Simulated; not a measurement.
# Te12Mo12Ag2, r2SCAN: a self-consistent calculation at fixed positions

Program: an electronic-structure code (development build), plane waves with its own PAW datasets. The cell is disordered. It was generated, and needn't be a real material.

## Input

Lengths are in Å, energies in eV and positions fractional. Keys for the starting density, mixing and convergence are left out.

```yaml
crystal:
  lattice:
    - [8.791066, 0.185595, -0.426374]
    - [0.046529, 8.896891, 2.395562]
    - [0.159534, 0.41767, 8.346715]
  atoms:
    - { symbol: Te, position: [0.142244, 0.732619, 0.074443] }
    - { symbol: Te, position: [0.047595, 0.85725, 0.731529] }
    - { symbol: Te, position: [0.29681, 0.449938, 0.233096] }
    - { symbol: Te, position: [0.812807, 0.96891, 0.89473] }
    - { symbol: Mo, position: [0.332167, 0.818233, 0.326051] }
    - { symbol: Mo, position: [0.84106, 0.596656, 0.148976] }
    - { symbol: Mo, position: [0.452211, 0.113253, 0.452148] }
    - { symbol: Mo, position: [0.350094, 0.047619, 0.850846] }
    - { symbol: Ag, position: [0.780562, 0.143966, 0.541568] }
    - { symbol: Ag, position: [0.672793, 0.303739, 0.770845] }
    - { symbol: Mo, position: [0.029253, 0.272808, 0.804142] }
    - { symbol: Mo, position: [0.618562, 0.831103, 0.687928] }
    - { symbol: Mo, position: [0.525312, 0.758846, 0.05344] }
    - { symbol: Mo, position: [0.832071, 0.229605, 0.109902] }
    - { symbol: Te, position: [0.137077, 0.087374, 0.163338] }
    - { symbol: Te, position: [0.682035, 0.680456, 0.431574] }
    - { symbol: Te, position: [0.591161, 0.465987, 0.000672] }
    - { symbol: Te, position: [0.133282, 0.575873, 0.516335] }
    - { symbol: Te, position: [0.375378, 0.354239, 0.603468] }
    - { symbol: Te, position: [0.319316, 0.318613, 0.965901] }
    - { symbol: Te, position: [0.603478, 0.411217, 0.355747] }
    - { symbol: Te, position: [0.611694, 0.985502, 0.218408] }
    - { symbol: Mo, position: [0.318497, 0.652341, 0.813454] }
    - { symbol: Mo, position: [0.103259, 0.229657, 0.466319] }
    - { symbol: Mo, position: [0.865829, 0.580258, 0.750824] }
    - { symbol: Mo, position: [0.911436, 0.915941, 0.392722] }
kpoints:
  mp_grid: { grid: [2, 2, 3], shift: [0.0, 0.5, 0.5] }
magnetization:
  spin_polarized: false
scf:
  occupations: { method: fermi_dirac }
  lower_state_search: "off"
hamiltonian:
  pseudopotentials: { kind: paw }
  xc: r2scan
basis:
  ecutwfc: 500
```

## Result

- Free energy: -158722.5182 eV per cell, -6104.7122 eV per atom (its zero depends on the PAW datasets)
- Energy extrapolated to zero smearing: -158721.9648 eV per cell
- Valence electrons: 398
- k-points at the start of the run: 6
- Spin: not polarised

Electrons near each atom are the smooth valence density's integral over a sphere (radii in Å: Te 1.40, Mo 1.40, Ag 1.40). The spheres may overlap, only waves up to 11 Å⁻¹ are summed, and the values aren't ionic charges.

| Atom | Electrons |
|---|---|
| Te 1 | 14.15 |
| Te 2 | 14.10 |
| Te 3 | 14.19 |
| Te 4 | 14.04 |
| Mo 5 | 12.26 |
| Mo 6 | 12.23 |
| Mo 7 | 12.23 |
| Mo 8 | 12.15 |
| Ag 9 | 18.06 |
| Ag 10 | 18.03 |
| Mo 11 | 12.21 |
| Mo 12 | 12.18 |
| Mo 13 | 12.31 |
| Mo 14 | 12.22 |
| Te 15 | 14.11 |
| Te 16 | 14.15 |
| Te 17 | 14.22 |
| Te 18 | 14.07 |
| Te 19 | 14.22 |
| Te 20 | 14.25 |
| Te 21 | 14.24 |
| Te 22 | 14.14 |
| Mo 23 | 12.27 |
| Mo 24 | 12.16 |
| Mo 25 | 12.20 |
| Mo 26 | 12.27 |

Long-wave Fourier components of the smooth valence density, as its integral over the cell times exp(-iG·r), in electrons:

| h k l | d, Å | Re | Im |
|---|---|---|---|
| 1 0 0 | 8.798 | -17.0 | 13.1 |
| 0 1 0 | 8.764 | -3.20 | -12.9 |
| 0 0 1 | 7.948 | 1.29 | 3.94 |
| 0 1 1 | 7.072 | 6.00 | 7.32 |
| 1 1 0 | 6.280 | 18.9 | 20.7 |
| 1 -1 0 | 6.140 | 17.3 | 6.60 |
| 1 0 -1 | 5.999 | 5.41 | -21.8 |
| 1 0 1 | 5.801 | -12.4 | 3.07 |
| 1 -1 -1 | 5.544 | -4.74 | 1.22 |
| 1 1 1 | 5.480 | -0.25 | -18.0 |
| 0 1 -1 | 5.150 | -17.8 | 11.9 |
| 1 1 -1 | 4.514 | 26.0 | -23.8 |
| 0 2 1 | 4.463 | -9.47 | -14.3 |
| 2 0 0 | 4.399 | -32.6 | -13.5 |

This state isn't known to be the ground state.
